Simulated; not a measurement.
# Pd3Cd3Pr3, PBE +U: a self-consistent calculation at fixed positions

Program: an electronic-structure code (development build), plane waves with its own PAW datasets. The cell is a slab in vacuum. It was generated, and needn't be a real material.

## Input

Lengths are in Å, energies in eV and positions fractional. Keys for the starting density, mixing and convergence are left out.

```yaml
crystal:
  lattice:
    - [3.888881, 0.0, 0.0]
    - [-0.213226, -7.926165, 0.0]
    - [0.0, 0.0, 22.43558593]
  atoms:
    - { symbol: Pd, position: [0.046936, 0.218959, 0.59526721] }
    - { symbol: Pd, position: [0.017583, 0.257933, 0.40137285] }
    - { symbol: Cd, position: [0.021572, 0.607191, 0.57254463] }
    - { symbol: Cd, position: [0.991063, 0.614368, 0.42630047] }
    - { symbol: Cd, position: [0.013351, 0.973408, 0.49898827] }
    - { symbol: Pd, position: [0.520742, 0.738934, 0.4965519] }
    - { symbol: Pr, position: [0.509841, 0.945208, 0.3788624] }
    - { symbol: Pr, position: [0.54233, 0.922416, 0.6211376] }
    - { symbol: Pr, position: [0.51727, 0.319508, 0.50009166] }
kpoints:
  mp_grid: { grid: [5, 3, 1], shift: [0.0, 0.5, 0.0] }
magnetization:
  spin_polarized: false
scf:
  occupations: { method: fermi_dirac, width: 0.0351 }
hamiltonian:
  pseudopotentials: { kind: paw }
  xc: pbe
  hubbard: { projectors: atomic, sites: [{ species: Pr, l: f, u_eff: 4.12 }] }
efield:
  axis: 3
  dipole_correction: true
basis:
  ecutwfc: 420
```

## Result

- Free energy: -66480.2249 eV per cell, -7386.6917 eV per atom (its zero depends on the PAW datasets)
- Energy extrapolated to zero smearing: -66480.2067 eV per cell
- Valence electrons: 153
- k-points at the start of the run: 8
- Spin: not polarised

Electrons near each atom are the smooth valence density's integral over a sphere (radii in Å: Pd 1.40, Cd 1.40, Pr 1.40). The spheres may overlap, only waves up to 11 Å⁻¹ are summed, and the values aren't ionic charges.

| Atom | Electrons |
|---|---|
| Pd 1 | 17.18 |
| Pd 2 | 17.16 |
| Cd 3 | 18.76 |
| Cd 4 | 18.80 |
| Cd 5 | 18.86 |
| Pd 6 | 17.40 |
| Pr 7 | 10.31 |
| Pr 8 | 10.32 |
| Pr 9 | 10.38 |

Eigenvalues of the Hubbard occupation matrices (for one spin):

- Pr 7 4f: 0.01 0.01 0.01 0.01 0.01 0.03 1.00
- Pr 8 4f: 0.01 0.01 0.01 0.01 0.01 0.03 1.00
- Pr 9 4f: 0.01 0.01 0.01 0.01 0.02 0.02 1.00

Long-wave Fourier components of the smooth valence density, as the integral over the cell of the density times exp(-iG·r), in electrons:

| h k l | d, Å | Re | Im |
|---|---|---|---|
| 0 0 1 | 22.436 | -134 | -0.94 |
| 0 0 2 | 11.218 | 85.6 | 1.41 |
| 0 1 0 | 7.926 | 6.45 | 9.23 |
| 0 0 3 | 7.479 | -30.6 | -1.23 |
| 0 1 1 | 7.473 | -4.13 | -8.69 |
| 0 1 -1 | 7.473 | -2.77 | -12.0 |
| 0 1 2 | 6.473 | -1.94 | 10.7 |
| 0 1 -2 | 6.473 | -2.97 | 15.9 |
| 0 0 4 | 5.609 | -9.89 | 0.66 |
| 0 1 3 | 5.439 | 5.44 | -14.4 |
| 0 1 -3 | 5.439 | 3.99 | -19.5 |
| 0 1 4 | 4.579 | -1.31 | 17.9 |
| 0 1 -4 | 4.579 | 3.62 | 20.8 |
| 0 0 5 | 4.487 | 25.3 | -0.18 |

This state isn't known to be the ground state. Spin polarisation was switched off, and a magnetic state may lie much lower.
